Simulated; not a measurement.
# Pd6Ce2, PBEsol with spin-orbit coupling: a self-consistent calculation at fixed positions

Program: an electronic-structure code (development build), plane waves with its own PAW datasets. The cell is a known structure type with other elements put in, at an estimated volume. It was generated, and needn't be a real material.

## Input

Lengths are in Å, energies in eV and positions fractional. Keys for the starting density, mixing and convergence are left out.

```yaml
crystal:
  lattice:
    - [4.263892, 4.263892, 0.0]
    - [0.0, 4.263892, 4.263892]
    - [4.263892, 0.0, 4.263892]
  atoms:
    - { symbol: Pd, position: [0.0, 0.5, 0.0], spin: 1, spin_axis: [0.70711, 0.0, 0.70711] }
    - { symbol: Pd, position: [0.5, 0.0, 0.5], spin: 1, spin_axis: [0.70711, 0.0, 0.70711] }
    - { symbol: Pd, position: [0.0, 0.0, 0.5], spin: 1, spin_axis: [0.70711, 0.0, 0.70711] }
    - { symbol: Pd, position: [0.5, 0.5, 0.0], spin: 1, spin_axis: [0.70711, 0.0, 0.70711] }
    - { symbol: Pd, position: [0.0, 0.5, 0.5], spin: 1, spin_axis: [0.70711, 0.0, 0.70711] }
    - { symbol: Pd, position: [0.5, 0.0, 0.0], spin: 1, spin_axis: [0.70711, 0.0, 0.70711] }
    - { symbol: Ce, position: [0.0, 0.0, 0.0], spin: 1, spin_axis: [0.70711, 0.0, 0.70711] }
    - { symbol: Ce, position: [0.5, 0.5, 0.5], spin: 1, spin_axis: [0.70711, 0.0, 0.70711] }
kpoints:
  mp_grid: { grid: [4, 4, 4], shift: [0.0, 0.0, 0.0] }
magnetization:
  noncollinear: true
  spin_orbit: true
scf:
  occupations: { method: fermi_dirac }
hamiltonian:
  pseudopotentials: { kind: paw_fr }
  xc: pbesol
basis:
  ecutwfc: 420
```

## Result

- Free energy: -54439.0858 eV per cell, -6804.8857 eV per atom (its zero depends on the PAW datasets)
- Energy extrapolated to zero smearing: -54438.9215 eV per cell
- Valence electrons: 132
- k-points at the start of the run: 18
- Spin: spinor wavefunctions
- Total spin moment of the cell: about (-0.1, 0.0, -0.1) μB

Electrons near each atom are the smooth valence density's integral over a sphere (radii in Å: Pd 1.40, Ce 1.40). The spheres may overlap, only waves up to 11 Å⁻¹ are summed, and the values aren't ionic charges. The spin moments are the program's own, under a smooth weight round each atom that overlaps its neighbours', so an atom can show some of a neighbour's spin and they needn't add up to the total.

| Atom | Electrons | Spin moment (x, y, z), μB |
|---|---|---|
| Pd 1 | 17.20 | 0.00, 0.00, 0.00 |
| Pd 2 | 17.20 | 0.00, 0.00, 0.00 |
| Pd 3 | 17.20 | 0.00, 0.00, 0.00 |
| Pd 4 | 17.20 | 0.00, 0.00, 0.00 |
| Pd 5 | 17.20 | 0.00, 0.00, 0.00 |
| Pd 6 | 17.20 | 0.00, 0.00, 0.00 |
| Ce 7 | 9.38 | -0.04, 0.00, -0.04 |
| Ce 8 | 9.38 | -0.04, 0.00, -0.04 |

Long-wave Fourier components of the smooth valence density, as its integral over the cell times exp(-iG·r), in electrons:

| h k l | d, Å | Re | Im |
|---|---|---|---|
| 0 1 1 | 4.264 | -14.5 | 0.00 |
| 1 0 1 | 4.264 | -14.5 | 0.00 |
| 1 1 0 | 4.264 | -14.5 | 0.00 |
| 0 1 -1 | 3.015 | -14.2 | 0.00 |
| 1 0 -1 | 3.015 | -14.2 | 0.00 |
| 1 1 2 | 3.015 | -14.2 | 0.00 |
| 1 2 1 | 3.015 | -14.2 | 0.00 |
| 1 -1 0 | 3.015 | -14.2 | 0.00 |
| 2 1 1 | 3.015 | -14.2 | 0.00 |
| 0 0 2 | 2.462 | 63.8 | 0.00 |
| 0 2 0 | 2.462 | 63.8 | 0.00 |
| 2 0 0 | 2.462 | 63.8 | 0.00 |
| 2 2 2 | 2.462 | 63.8 | 0.00 |
| 0 2 2 | 2.132 | 52.4 | 0.00 |

This state isn't known to be the ground state. An open f shell has many self-consistent states, and a run often ends in a higher one.
